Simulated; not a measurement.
# ReF6Rb2, a composed functional: a self-consistent calculation at fixed positions

Program: an electronic-structure code (development build), plane waves with its own PAW datasets. The cell is a slab in vacuum. It was generated, and needn't be a real material.

## Input

Lengths are in Å, energies in eV and positions fractional. Keys for the starting density, mixing and convergence are left out.

```yaml
crystal:
  lattice:
    - [6.001538, 0.0, 0.0]
    - [2.997097, 5.194766, 0.0]
    - [0.0, 0.0, 14.528598]
  atoms:
    - { symbol: Re, position: [0.988208, 0.016499, 0.034284] }
    - { symbol: F, position: [0.316709, 0.845084, 0.108527] }
    - { symbol: F, position: [0.8508, 0.293041, 0.10598] }
    - { symbol: F, position: [0.833532, 0.844603, 0.103283] }
    - { symbol: F, position: [0.174321, 0.151039, 0.292852] }
    - { symbol: F, position: [0.175993, 0.673215, 0.290117] }
    - { symbol: F, position: [0.681074, 0.165056, 0.288896] }
    - { symbol: Rb, position: [0.32185, 0.329447, 0.130299] }
    - { symbol: Rb, position: [0.658566, 0.663268, 0.261391] }
kpoints:
  mp_grid: { grid: [4, 4, 1], shift: [0.0, 0.0, 0.0] }
magnetization:
  spin_polarized: false
scf:
  occupations: { method: cold, width: 0.0181 }
  lower_state_search: "off"
hamiltonian:
  pseudopotentials: { kind: paw }
  xc:
    exchange: { pbe: { weight: 1.0, kappa: 0.846, mu: 0.1626 } }
    correlation: { pbe: { weight: 1.0, beta: 0.0492 } }
basis:
  ecutwfc: 420
```

## Result

- Free energy: -22093.4177 eV per cell, -2454.8242 eV per atom (its zero depends on the PAW datasets)
- Energy extrapolated to zero smearing: -22093.4171 eV per cell
- Valence electrons: 75
- k-points at the start of the run: 10
- Spin: not polarised

Electrons near each atom are the smooth valence density's integral over a sphere (radii in Å: Re 1.40, F 0.96, Rb 1.40). The spheres may overlap, only waves up to 11 Å⁻¹ are summed, and the values aren't ionic charges.

| Atom | Electrons |
|---|---|
| Re 1 | 13.88 |
| F 2 | 6.64 |
| F 3 | 6.76 |
| F 4 | 6.65 |
| F 5 | 6.47 |
| F 6 | 6.47 |
| F 7 | 6.47 |
| Rb 8 | 7.45 |
| Rb 9 | 7.44 |

Long-wave Fourier components of the smooth valence density, as its integral over the cell times exp(-iG·r), in electrons:

| h k l | d, Å | Re | Im |
|---|---|---|---|
| 0 0 1 | 14.529 | 30.1 | -51.2 |
| 0 0 2 | 7.264 | -9.38 | -21.5 |
| 1 0 0 | 5.198 | 13.0 | -0.36 |
| 1 1 0 | 5.195 | 14.3 | -0.83 |
| 0 1 0 | 5.195 | 15.0 | -1.98 |
| 1 0 1 | 4.894 | 10.8 | -0.48 |
| 1 0 -1 | 4.894 | 13.5 | 4.74 |
| 1 1 1 | 4.892 | 11.0 | -5.42 |
| 1 1 -1 | 4.892 | 11.6 | 3.05 |
| 0 1 1 | 4.891 | 11.6 | -4.66 |
| 0 1 -1 | 4.891 | 13.7 | 3.84 |
| 0 0 3 | 4.843 | 10.9 | -8.12 |
| 1 0 2 | 4.228 | 13.2 | -2.30 |
| 1 0 -2 | 4.228 | 9.74 | 7.11 |

This state isn't known to be the ground state.
